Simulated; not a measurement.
# Ce3P2O8, r2SCAN: a self-consistent calculation at fixed positions

Program: an electronic-structure code (development build), plane waves with its own PAW datasets. The cell is a known structure type with other elements put in, at an estimated volume. It was generated, and needn't be a real material.

## Input

Lengths are in Å, energies in eV and positions fractional. Keys for the starting density, mixing and convergence are left out.

```yaml
crystal:
  lattice:
    - [5.487584, 0.0, 0.0]
    - [-2.743792, 4.752389, 0.0]
    - [-2.743792, 1.58413, 6.853166]
  atoms:
    - { symbol: Ce, position: [0.0, 0.0, 0.0] }
    - { symbol: Ce, position: [0.2092, 0.7908, 0.6276] }
    - { symbol: Ce, position: [0.7908, 0.2092, 0.3724] }
    - { symbol: P, position: [0.4058, 0.5942, 0.2174] }
    - { symbol: P, position: [0.5942, 0.4058, 0.7826] }
    - { symbol: O, position: [0.33468, 0.66532, 0.00404] }
    - { symbol: O, position: [0.66532, 0.33468, 0.99596] }
    - { symbol: O, position: [0.28852, 0.71148, 0.30494] }
    - { symbol: O, position: [0.28852, 0.2721, 0.30494] }
    - { symbol: O, position: [0.7279, 0.71148, 0.30494] }
    - { symbol: O, position: [0.71148, 0.28852, 0.69506] }
    - { symbol: O, position: [0.2721, 0.28852, 0.69506] }
    - { symbol: O, position: [0.71148, 0.7279, 0.69506] }
kpoints:
  mp_grid: { grid: [4, 4, 3], shift: [0.0, 0.0, 0.5] }
magnetization:
  spin_polarized: false
scf:
  occupations: { method: gaussian, width: 0.072 }
  lower_state_search: standard
hamiltonian:
  pseudopotentials: { kind: paw }
  xc: r2scan
basis:
  ecutwfc: 500
```

## Result

- Free energy: -25848.7232 eV per cell, -1988.3633 eV per atom (its zero depends on the PAW datasets)
- Energy extrapolated to zero smearing: -25848.6845 eV per cell
- Valence electrons: 94
- k-points at the start of the run: 17
- Spin: not polarised

Electrons near each atom are the smooth valence density's integral over a sphere (radii in Å: Ce 1.40, P 1.39, O 0.95). The spheres may overlap, only waves up to 11 Å⁻¹ are summed, and the values aren't ionic charges.

| Atom | Electrons |
|---|---|
| Ce 1 | 9.26 |
| Ce 2 | 9.35 |
| Ce 3 | 9.35 |
| P 4 | 10.70 |
| P 5 | 10.70 |
| O 6 | 5.99 |
| O 7 | 5.99 |
| O 8 | 5.95 |
| O 9 | 5.95 |
| O 10 | 5.95 |
| O 11 | 5.95 |
| O 12 | 5.95 |
| O 13 | 5.95 |

Long-wave Fourier components of the smooth valence density, as its integral over the cell times exp(-iG·r), in electrons:

| h k l | d, Å | Re | Im |
|---|---|---|---|
| 0 0 1 | 6.853 | -2.56 | 0.00 |
| 1 -1 -1 | 4.630 | -5.44 | 0.00 |
| 0 1 0 | 4.630 | -5.44 | 0.00 |
| 1 0 0 | 4.630 | -5.44 | 0.00 |
| 1 -1 0 | 4.314 | 3.14 | 0.00 |
| 0 1 1 | 4.314 | 3.14 | 0.00 |
| 1 0 -1 | 4.314 | 3.14 | 0.00 |
| 1 0 1 | 3.489 | -3.10 | 0.00 |
| 1 -1 -2 | 3.489 | -3.09 | 0.00 |
| 0 1 -1 | 3.489 | -3.10 | 0.00 |
| 0 0 2 | 3.427 | -11.0 | 0.00 |
| 0 1 2 | 3.110 | 12.2 | 0.00 |
| 1 0 -2 | 3.110 | 12.2 | 0.00 |
| 1 -1 1 | 3.110 | 12.2 | 0.00 |

This state isn't known to be the ground state.
